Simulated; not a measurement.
# NdGa6, r2SCAN: a self-consistent calculation at fixed positions

Program: an electronic-structure code (development build), plane waves with its own PAW datasets. The cell is a known structure type with other elements put in, at an estimated volume. It was generated, and needn't be a real material.

## Input

Lengths are in Å, energies in eV and positions fractional. Keys for the starting density, mixing and convergence are left out.

```yaml
crystal:
  lattice:
    - [5.217966, 0.0, 0.0]
    - [0.0, 5.217966, 0.0]
    - [0.0, 0.0, 5.217966]
  atoms:
    - { symbol: Nd, position: [0.0, 0.0, 0.0] }
    - { symbol: Ga, position: [0.2043, 0.5, 0.5] }
    - { symbol: Ga, position: [0.5, 0.2043, 0.5] }
    - { symbol: Ga, position: [0.7957, 0.5, 0.5] }
    - { symbol: Ga, position: [0.5, 0.7957, 0.5] }
    - { symbol: Ga, position: [0.5, 0.5, 0.2043] }
    - { symbol: Ga, position: [0.5, 0.5, 0.7957] }
kpoints:
  mp_grid: { grid: [4, 4, 4], shift: [0.5, 0.5, 0.5] }
magnetization:
  spin_polarized: false
scf:
  occupations: { method: methfessel_paxton, width: 0.2309 }
hamiltonian:
  pseudopotentials: { kind: paw }
  xc: r2scan
basis:
  ecutwfc: 500
```

## Result

- Free energy: -30076.9529 eV per cell, -4296.7076 eV per atom (its zero depends on the PAW datasets)
- Energy extrapolated to zero smearing: -30076.9158 eV per cell
- Valence electrons: 92
- k-points at the start of the run: 32 (the crystal's symmetry wasn't imposed)
- Spin: not polarised

Electrons near each atom are the smooth valence density's integral over a sphere (radii in Å: Nd 1.40, Ga 1.40). The spheres may overlap, only waves up to 11 Å⁻¹ are summed, and the values aren't ionic charges.

| Atom | Electrons |
|---|---|
| Nd 1 | 11.46 |
| Ga 2 | 13.23 |
| Ga 3 | 13.23 |
| Ga 4 | 13.23 |
| Ga 5 | 13.23 |
| Ga 6 | 13.23 |
| Ga 7 | 13.23 |

Long-wave Fourier components of the smooth valence density, as its integral over the cell times exp(-iG·r), in electrons:

| h k l | d, Å | Re | Im |
|---|---|---|---|
| 0 0 1 | 5.218 | -28.7 | 0.00 |
| 0 1 0 | 5.218 | -28.7 | 0.00 |
| 1 0 0 | 5.218 | -28.7 | 0.00 |
| 0 1 1 | 3.690 | 16.8 | 0.00 |
| 0 1 -1 | 3.690 | 16.8 | 0.00 |
| 1 0 1 | 3.690 | 16.8 | 0.00 |
| 1 0 -1 | 3.690 | 16.8 | 0.00 |
| 1 1 0 | 3.690 | 16.8 | 0.00 |
| 1 -1 0 | 3.690 | 16.8 | 0.00 |
| 1 1 1 | 3.013 | 22.2 | 0.00 |
| 1 1 -1 | 3.013 | 22.2 | 0.00 |
| 1 -1 1 | 3.013 | 22.2 | 0.00 |
| 1 -1 -1 | 3.013 | 22.2 | 0.00 |
| 0 0 2 | 2.609 | 25.0 | 0.00 |

This state isn't known to be the ground state.
